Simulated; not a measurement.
# B3BiO6, a composed functional: a self-consistent calculation at fixed positions

Program: an electronic-structure code (development build), plane waves with its own PAW datasets. The cell is strained, with displaced atoms. It was generated, and needn't be a real material.

## Input

Lengths are in Å, energies in eV and positions fractional. Keys for the starting density, mixing and convergence are left out.

```yaml
crystal:
  lattice:
    - [3.500684, 2.417217, 0.012755]
    - [3.528817, -2.457312, -0.023041]
    - [1.740079, -0.054808, -6.116008]
  atoms:
    - { symbol: B, position: [0.722761, 0.284831, 0.490163] }
    - { symbol: B, position: [0.310422, 0.185623, 0.305343] }
    - { symbol: B, position: [0.802607, 0.69801, 0.688136] }
    - { symbol: Bi, position: [0.994658, 0.004483, 0.997345] }
    - { symbol: O, position: [0.404045, 0.313161, 0.449064] }
    - { symbol: O, position: [0.685049, 0.606784, 0.5489] }
    - { symbol: O, position: [0.501671, 0.089985, 0.117694] }
    - { symbol: O, position: [0.92034, 0.500163, 0.879641] }
    - { symbol: O, position: [0.790442, 0.023655, 0.680913] }
    - { symbol: O, position: [0.977046, 0.201103, 0.318051] }
kpoints:
  mp_grid: { grid: [3, 3, 2], shift: [0, 0, 0] }
magnetization:
  spin_polarized: false
scf:
  occupations: { method: cold, width: 0.021 }
hamiltonian:
  pseudopotentials: { kind: paw }
  xc: { preset: r2scan0, exx: 0.171 }
basis:
  ecutwfc: 500
```

## Result

The hybrid ran on the mesh above. Its free energy and density were then corrected to a 5×5×3 mesh, by adding the change that an r2SCAN run showed between the two meshes.

- Free energy: -16295.6797 eV per cell, -1629.5680 eV per atom (its zero depends on the PAW datasets)
- Valence electrons: 60
- k-points at the start of the run: 10
- Spin: not polarised

Electrons near each atom are the smooth valence density's integral over a sphere (radii in Å: B 1.15, Bi 1.40, O 0.95). The spheres may overlap, only waves up to 11 Å⁻¹ are summed, and the values aren't ionic charges.

| Atom | Electrons |
|---|---|
| B 1 | 5.74 |
| B 2 | 5.46 |
| B 3 | 5.63 |
| Bi 4 | 12.89 |
| O 5 | 6.11 |
| O 6 | 6.11 |
| O 7 | 6.01 |
| O 8 | 5.97 |
| O 9 | 6.10 |
| O 10 | 6.14 |

Long-wave Fourier components of the smooth valence density, as the integral over the cell of the density times exp(-iG·r), in electrons:

| h k l | d, Å | Re | Im |
|---|---|---|---|
| 0 0 1 | 6.113 | 1.19 | 0.04 |
| 0 1 0 | 3.966 | 9.36 | -11.7 |
| 1 0 0 | 3.940 | 8.87 | 11.9 |
| 0 1 1 | 3.627 | 1.40 | -1.71 |
| 1 0 1 | 3.561 | 2.09 | 1.38 |
| 1 1 0 | 3.379 | 0.76 | 0.46 |
| 1 1 1 | 3.376 | 1.00 | -0.13 |
| 1 0 -1 | 3.108 | 19.9 | -7.54 |
| 0 1 -1 | 3.092 | 19.8 | 6.71 |
| 0 0 2 | 3.057 | 9.64 | 0.39 |
| 1 1 -1 | 2.663 | 3.35 | 0.53 |
| 1 1 2 | 2.660 | 9.95 | 0.54 |
| 0 1 2 | 2.654 | 4.59 | -7.42 |
| 1 0 2 | 2.610 | 4.31 | 8.09 |

This state isn't known to be the ground state.
